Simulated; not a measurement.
# BiCsS2, r2SCAN: a self-consistent calculation at fixed positions

Program: an electronic-structure code (development build), plane waves with its own PAW datasets. The cell is a known structure type with other elements put in, at an estimated volume. It was generated, and needn't be a real material.

## Input

Lengths are in Å, energies in eV and positions fractional. Keys for the starting density, mixing and convergence are left out.

```yaml
crystal:
  lattice:
    - [2.146654, 3.718107, 0.0]
    - [-2.146654, 3.718107, 0.0]
    - [0.0, -2.478738, 7.656859]
  atoms:
    - { symbol: Bi, position: [0.0, 0.0, 0.0] }
    - { symbol: Cs, position: [0.5, 0.5, 0.5] }
    - { symbol: S, position: [0.73773, 0.73773, 0.21319] }
    - { symbol: S, position: [0.26227, 0.26227, 0.78681] }
kpoints:
  mp_grid: { grid: [5, 5, 3], shift: [0.5, 0.5, 0.5] }
magnetization:
  spin_polarized: false
scf:
  occupations: { method: fermi_dirac }
  lower_state_search: "off"
hamiltonian:
  pseudopotentials: { kind: paw }
  xc: r2scan
basis:
  ecutwfc: 500
```

## Result

- Free energy: -19911.9302 eV per cell, -4977.9825 eV per atom (its zero depends on the PAW datasets)
- Energy extrapolated to zero smearing: -19911.9302 eV per cell
- Valence electrons: 36
- k-points at the start of the run: 24
- Spin: not polarised

Electrons near each atom are the smooth valence density's integral over a sphere (radii in Å: Bi 1.40, Cs 1.40, S 1.32). The spheres may overlap, only waves up to 11 Å⁻¹ are summed, and the values aren't ionic charges.

| Atom | Electrons |
|---|---|
| Bi 1 | 12.49 |
| Cs 2 | 6.73 |
| S 3 | 5.23 |
| S 4 | 5.23 |

Long-wave Fourier components of the smooth valence density, as the integral over the cell of the density times exp(-iG·r), in electrons:

| h k l | d, Å | Re | Im |
|---|---|---|---|
| 0 0 1 | 7.657 | 8.32 | 0.00 |
| 0 0 2 | 3.828 | 7.41 | 0.00 |
| 0 1 0 | 3.670 | 4.60 | 0.00 |
| 1 0 0 | 3.670 | 4.60 | 0.00 |
| 1 1 -1 | 3.670 | 4.60 | 0.00 |
| 1 1 0 | 3.537 | 6.35 | 0.00 |
| 0 1 -1 | 3.537 | 6.35 | 0.00 |
| 1 0 -1 | 3.537 | 6.35 | 0.00 |
| 0 1 1 | 3.121 | 16.8 | 0.00 |
| 1 0 1 | 3.121 | 16.8 | 0.00 |
| 1 1 -2 | 3.121 | 16.8 | 0.00 |
| 0 1 -2 | 2.890 | 2.93 | 0.00 |
| 1 0 -2 | 2.890 | 2.93 | 0.00 |
| 1 1 1 | 2.890 | 2.93 | 0.00 |

This state isn't known to be the ground state.
